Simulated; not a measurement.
# Ir4Lu4Ge4, a composed functional: a self-consistent calculation at fixed positions

Program: an electronic-structure code (development build), plane waves with its own PAW datasets. The cell is strained, with displaced atoms. It was generated, and needn't be a real material.

## Input

Lengths are in Å, energies in eV and positions fractional. Keys for the starting density, mixing and convergence are left out.

```yaml
crystal:
  lattice:
    - [6.557035, -0.101745, 0.024082]
    - [-0.063985, 4.102883, -0.014357]
    - [0.027193, -0.025779, 7.579845]
  atoms:
    - { symbol: Ir, position: [0.349545, 0.27582, 0.442459] }
    - { symbol: Ir, position: [0.164116, 0.763947, 0.956147] }
    - { symbol: Ir, position: [0.844057, 0.284245, 0.066617] }
    - { symbol: Ir, position: [0.683881, 0.73794, 0.570985] }
    - { symbol: Lu, position: [0.990761, 0.225997, 0.689659] }
    - { symbol: Lu, position: [0.507426, 0.769391, 0.176982] }
    - { symbol: Lu, position: [0.48272, 0.240616, 0.804514] }
    - { symbol: Lu, position: [0.025171, 0.740723, 0.307014] }
    - { symbol: Ge, position: [0.205913, 0.26416, 0.11739] }
    - { symbol: Ge, position: [0.276425, 0.742276, 0.621426] }
    - { symbol: Ge, position: [0.7008, 0.241223, 0.382644] }
    - { symbol: Ge, position: [0.776898, 0.751871, 0.896029] }
kpoints:
  mp_grid: { grid: [3, 5, 3], shift: [0.5, 0.5, 0.5] }
magnetization:
  spin_polarized: false
scf:
  occupations: { method: gaussian, width: 0.1243 }
  lower_state_search: "off"
hamiltonian:
  pseudopotentials: { kind: paw }
  xc:
    exchange: { pbe: { weight: 1.0, kappa: 0.841, mu: 0.159 } }
    correlation: pbesol
basis:
  ecutwfc: 420
```

## Result

- Free energy: -123176.6015 eV per cell, -10264.7168 eV per atom (its zero depends on the PAW datasets)
- Energy extrapolated to zero smearing: -123176.5848 eV per cell
- Valence electrons: 224
- k-points at the start of the run: 23
- Spin: not polarised

Electrons near each atom are the smooth valence density's integral over a sphere (radii in Å: Ir 1.40, Lu 1.40, Ge 1.40). The spheres may overlap, only waves up to 11 Å⁻¹ are summed, and the values aren't ionic charges.

| Atom | Electrons |
|---|---|
| Ir 1 | 16.25 |
| Ir 2 | 16.27 |
| Ir 3 | 16.28 |
| Ir 4 | 16.15 |
| Lu 5 | 23.03 |
| Lu 6 | 23.09 |
| Lu 7 | 23.03 |
| Lu 8 | 23.10 |
| Ge 9 | 13.70 |
| Ge 10 | 13.43 |
| Ge 11 | 13.55 |
| Ge 12 | 13.53 |

Long-wave Fourier components of the smooth valence density, as its integral over the cell times exp(-iG·r), in electrons:

| h k l | d, Å | Re | Im |
|---|---|---|---|
| 0 0 1 | 7.580 | 2.86 | -0.61 |
| 1 0 0 | 6.554 | 0.72 | -2.63 |
| 1 0 1 | 4.975 | 1.00 | -1.98 |
| 1 0 -1 | 4.941 | 4.69 | 0.93 |
| 0 1 0 | 4.101 | 0.05 | 0.58 |
| 0 0 2 | 3.790 | -15.1 | -8.23 |
| 0 1 -1 | 3.617 | -23.4 | -0.13 |
| 0 1 1 | 3.597 | 26.1 | 8.36 |
| 1 -1 0 | 3.526 | -1.92 | -1.83 |
| 1 1 0 | 3.429 | -0.87 | 2.20 |
| 1 0 2 | 3.291 | -9.52 | -0.39 |
| 2 0 0 | 3.277 | 14.6 | -3.07 |
| 1 0 -2 | 3.271 | 9.41 | 4.95 |
| 1 -1 1 | 3.209 | -5.59 | 11.3 |

This state isn't known to be the ground state.
